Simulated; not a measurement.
# Br12Sb4, PBE: a self-consistent calculation at fixed positions

Program: an electronic-structure code (development build), plane waves with its own PAW datasets. The cell matches entry 1534382 of the Crystallography Open Database, at 1.007 times its volume per atom.

## Input

Lengths are in Å, energies in eV and positions fractional. Keys for the starting density, mixing and convergence are left out.

```yaml
crystal:
  lattice:
    - [6.6958772, 0.0, 0.0]
    - [0.0, 8.26960881, 0.0]
    - [0.0, 0.0, 9.98367318]
  atoms:
    - { symbol: Br, position: [0.671, 0.075, 0.25] }
    - { symbol: Br, position: [0.329, 0.925, 0.75] }
    - { symbol: Br, position: [0.171, 0.425, 0.75] }
    - { symbol: Br, position: [0.829, 0.575, 0.25] }
    - { symbol: Br, position: [0.142, 0.184, 0.067] }
    - { symbol: Br, position: [0.858, 0.816, 0.567] }
    - { symbol: Br, position: [0.642, 0.316, 0.933] }
    - { symbol: Br, position: [0.358, 0.684, 0.433] }
    - { symbol: Br, position: [0.858, 0.816, 0.933] }
    - { symbol: Br, position: [0.142, 0.184, 0.433] }
    - { symbol: Br, position: [0.358, 0.684, 0.067] }
    - { symbol: Br, position: [0.642, 0.316, 0.567] }
    - { symbol: Sb, position: [0.0267, 0.995, 0.25] }
    - { symbol: Sb, position: [0.9733, 0.005, 0.75] }
    - { symbol: Sb, position: [0.5267, 0.505, 0.75] }
    - { symbol: Sb, position: [0.4733, 0.495, 0.25] }
kpoints:
  mp_grid: { grid: [3, 2, 2], shift: [0.5, 0.5, 0.0] }
magnetization:
  spin_polarized: false
scf:
  occupations: { method: fermi_dirac }
hamiltonian:
  pseudopotentials: { kind: paw }
  xc: pbe
basis:
  ecutwfc: 420
```

## Result

- Free energy: -59345.3974 eV per cell, -3709.0873 eV per atom (its zero depends on the PAW datasets)
- Energy extrapolated to zero smearing: -59345.3974 eV per cell
- Valence electrons: 144
- k-points at the start of the run: 4
- Spin: not polarised

Electrons near each atom are the smooth valence density's integral over a sphere (radii in Å: Br 1.40, Sb 1.40). The spheres may overlap, only waves up to 11 Å⁻¹ are summed, and the values aren't ionic charges.

| Atom | Electrons |
|---|---|
| Br 1 | 6.09 |
| Br 2 | 6.09 |
| Br 3 | 6.09 |
| Br 4 | 6.09 |
| Br 5 | 6.07 |
| Br 6 | 6.07 |
| Br 7 | 6.07 |
| Br 8 | 6.07 |
| Br 9 | 6.07 |
| Br 10 | 6.07 |
| Br 11 | 6.07 |
| Br 12 | 6.07 |
| Sb 13 | 12.99 |
| Sb 14 | 12.99 |
| Sb 15 | 12.99 |
| Sb 16 | 12.99 |

Long-wave Fourier components of the smooth valence density, as its integral over the cell times exp(-iG·r), in electrons:

| h k l | d, Å | Re | Im |
|---|---|---|---|
| 1 0 1 | 5.561 | -2.90 | 0.00 |
| 1 0 -1 | 5.561 | 2.90 | 0.00 |
| 1 1 0 | 5.204 | 48.8 | 0.00 |
| 1 -1 0 | 5.204 | 48.8 | 0.00 |
| 0 0 2 | 4.992 | -40.3 | 0.00 |
| 1 1 1 | 4.615 | -3.58 | 0.00 |
| 1 1 -1 | 4.615 | 3.58 | 0.00 |
| 1 -1 1 | 4.615 | 3.58 | 0.00 |
| 1 -1 -1 | 4.615 | -3.58 | 0.00 |
| 0 2 0 | 4.135 | 29.8 | 0.00 |
| 0 2 1 | 3.820 | -20.0 | 0.00 |
| 0 2 -1 | 3.820 | 20.0 | 0.00 |
| 1 1 2 | 3.602 | -28.0 | 0.00 |
| 1 1 -2 | 3.602 | -28.0 | 0.00 |

This state isn't known to be the ground state.
